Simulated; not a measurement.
# O4Br2Ru2Bi2, PBE: a self-consistent calculation at fixed positions

Program: an electronic-structure code (development build), plane waves with its own PAW datasets. The cell is a known structure type with other elements put in, then strained and with its atoms displaced. It was generated, and needn't be a real material.

## Input

Lengths are in Å, energies in eV and positions fractional. Keys for the starting density, mixing and convergence are left out.

```yaml
crystal:
  lattice:
    - [7.624605, -0.044656, -0.155632]
    - [-0.024363, 4.152589, 0.044092]
    - [-1.33871, 0.070364, 5.804145]
  atoms:
    - { symbol: O, position: [0.868582, 0.238059, 0.509606] }
    - { symbol: O, position: [0.115999, 0.741326, 0.484804] }
    - { symbol: O, position: [0.410233, 0.252587, 0.557174] }
    - { symbol: O, position: [0.588555, 0.751469, 0.431441] }
    - { symbol: Br, position: [0.821073, 0.747511, 0.02805] }
    - { symbol: Br, position: [0.186315, 0.267782, 0.968354] }
    - { symbol: Ru, position: [0.924856, 0.759108, 0.673345] }
    - { symbol: Ru, position: [0.089727, 0.240955, 0.352662] }
    - { symbol: Bi, position: [0.595498, 0.224233, 0.299738] }
    - { symbol: Bi, position: [0.411979, 0.729385, 0.677063] }
kpoints:
  mp_grid: { grid: [3, 4, 3], shift: [0.5, 0.0, 0.5] }
magnetization:
  spin_polarized: false
scf:
  occupations: { method: fermi_dirac }
  lower_state_search: "off"
hamiltonian:
  pseudopotentials: { kind: paw }
  xc: pbe
basis:
  ecutwfc: 420
```

## Result

- Free energy: -44379.7364 eV per cell, -4437.9736 eV per atom (its zero depends on the PAW datasets)
- Energy extrapolated to zero smearing: -44379.5521 eV per cell
- Valence electrons: 100
- k-points at the start of the run: 19
- Spin: not polarised

Electrons near each atom are the smooth valence density's integral over a sphere (radii in Å: O 0.95, Br 1.40, Ru 1.40, Bi 1.40). The spheres may overlap, only waves up to 11 Å⁻¹ are summed, and the values aren't ionic charges.

| Atom | Electrons |
|---|---|
| O 1 | 5.61 |
| O 2 | 5.61 |
| O 3 | 5.67 |
| O 4 | 5.68 |
| Br 5 | 6.14 |
| Br 6 | 6.08 |
| Ru 7 | 14.90 |
| Ru 8 | 14.84 |
| Bi 9 | 12.80 |
| Bi 10 | 12.79 |

Long-wave Fourier components of the smooth valence density, as its integral over the cell times exp(-iG·r), in electrons:

| h k l | d, Å | Re | Im |
|---|---|---|---|
| 1 0 0 | 7.394 | 6.70 | -0.38 |
| 0 0 1 | 5.775 | -34.2 | 0.09 |
| 1 0 -1 | 5.211 | -3.94 | -0.14 |
| 0 1 0 | 4.152 | 1.20 | 0.10 |
| 1 0 1 | 4.092 | 3.07 | 3.32 |
| 2 0 0 | 3.697 | 18.4 | -1.11 |
| 1 -1 0 | 3.630 | 7.10 | 1.54 |
| 1 1 0 | 3.610 | -5.46 | 2.98 |
| 2 0 -1 | 3.530 | 16.8 | -1.17 |
| 0 1 1 | 3.405 | -29.5 | -1.88 |
| 0 1 -1 | 3.337 | 26.9 | 2.73 |
| 1 -1 -1 | 3.285 | 1.03 | -4.74 |
| 1 1 -1 | 3.210 | -1.79 | -0.54 |
| 1 0 -2 | 2.944 | 3.01 | -4.15 |

This state isn't known to be the ground state.
